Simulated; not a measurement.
# K2RhO2Cl4, PBE: a self-consistent calculation at fixed positions

Program: an electronic-structure code (development build), plane waves with its own PAW datasets. The cell is a known structure type with other elements put in, then strained and with its atoms displaced. It was generated, and needn't be a real material.

## Input

Lengths are in Å, energies in eV and positions fractional. Keys for the starting density, mixing and convergence are left out.

```yaml
crystal:
  lattice:
    - [-3.502366, 3.495012, 4.413682]
    - [3.51037, -3.457743, 4.390305]
    - [3.57648, 3.531857, -4.383912]
  atoms:
    - { symbol: K, position: [0.746885, 0.249723, 0.508989] }
    - { symbol: K, position: [0.255795, 0.75174, 0.501404] }
    - { symbol: Rh, position: [0.980319, 0.977882, 0.985062] }
    - { symbol: O, position: [0.170879, 0.189448, 0.985023] }
    - { symbol: O, position: [0.800064, 0.801137, 0.99171] }
    - { symbol: Cl, position: [0.258258, 0.241981, 0.490725] }
    - { symbol: Cl, position: [0.242403, 0.773724, 0.002031] }
    - { symbol: Cl, position: [0.743002, 0.743221, 0.521346] }
    - { symbol: Cl, position: [0.746153, 0.230185, 0.96611] }
kpoints:
  mp_grid: { grid: [3, 3, 4], shift: [0.0, 0.0, 0.0] }
magnetization:
  spin_polarized: false
scf:
  occupations: { method: fermi_dirac, width: 0.0952 }
  lower_state_search: "off"
hamiltonian:
  pseudopotentials: { kind: paw }
  xc: pbe
basis:
  ecutwfc: 420
```

## Result

- Free energy: -14934.6394 eV per cell, -1659.4044 eV per atom (its zero depends on the PAW datasets)
- Energy extrapolated to zero smearing: -14934.5256 eV per cell
- Valence electrons: 75
- k-points at the start of the run: 19
- Spin: not polarised

Electrons near each atom are the smooth valence density's integral over a sphere (radii in Å: K 1.40, Rh 1.40, O 0.95, Cl 1.28). The spheres may overlap, only waves up to 11 Å⁻¹ are summed, and the values aren't ionic charges.

| Atom | Electrons |
|---|---|
| K 1 | 7.80 |
| K 2 | 7.80 |
| Rh 3 | 17.72 |
| O 4 | 5.54 |
| O 5 | 5.79 |
| Cl 6 | 6.17 |
| Cl 7 | 6.24 |
| Cl 8 | 6.22 |
| Cl 9 | 6.21 |

Long-wave Fourier components of the smooth valence density, as its integral over the cell times exp(-iG·r), in electrons:

| h k l | d, Å | Re | Im |
|---|---|---|---|
| 0 1 0 | 5.524 | 19.7 | 1.95 |
| 1 0 -1 | 5.515 | 22.3 | 0.46 |
| 1 0 0 | 5.514 | 17.7 | 2.08 |
| 0 1 -1 | 5.469 | 18.7 | 0.49 |
| 0 0 1 | 5.042 | 10.7 | 4.09 |
| 1 -1 0 | 4.937 | 10.8 | -0.57 |
| 1 1 -1 | 4.402 | 12.5 | 1.61 |
| 1 -1 -1 | 3.543 | 16.0 | -0.51 |
| 1 -1 1 | 3.513 | 15.6 | 1.28 |
| 1 1 0 | 3.328 | 15.0 | 1.82 |
| 1 1 -2 | 3.304 | 15.1 | -0.72 |
| 2 0 -1 | 3.293 | 15.3 | 1.59 |
| 0 2 -1 | 3.278 | 14.6 | 4.39 |
| 0 1 1 | 3.005 | 14.5 | 2.87 |

This state isn't known to be the ground state.
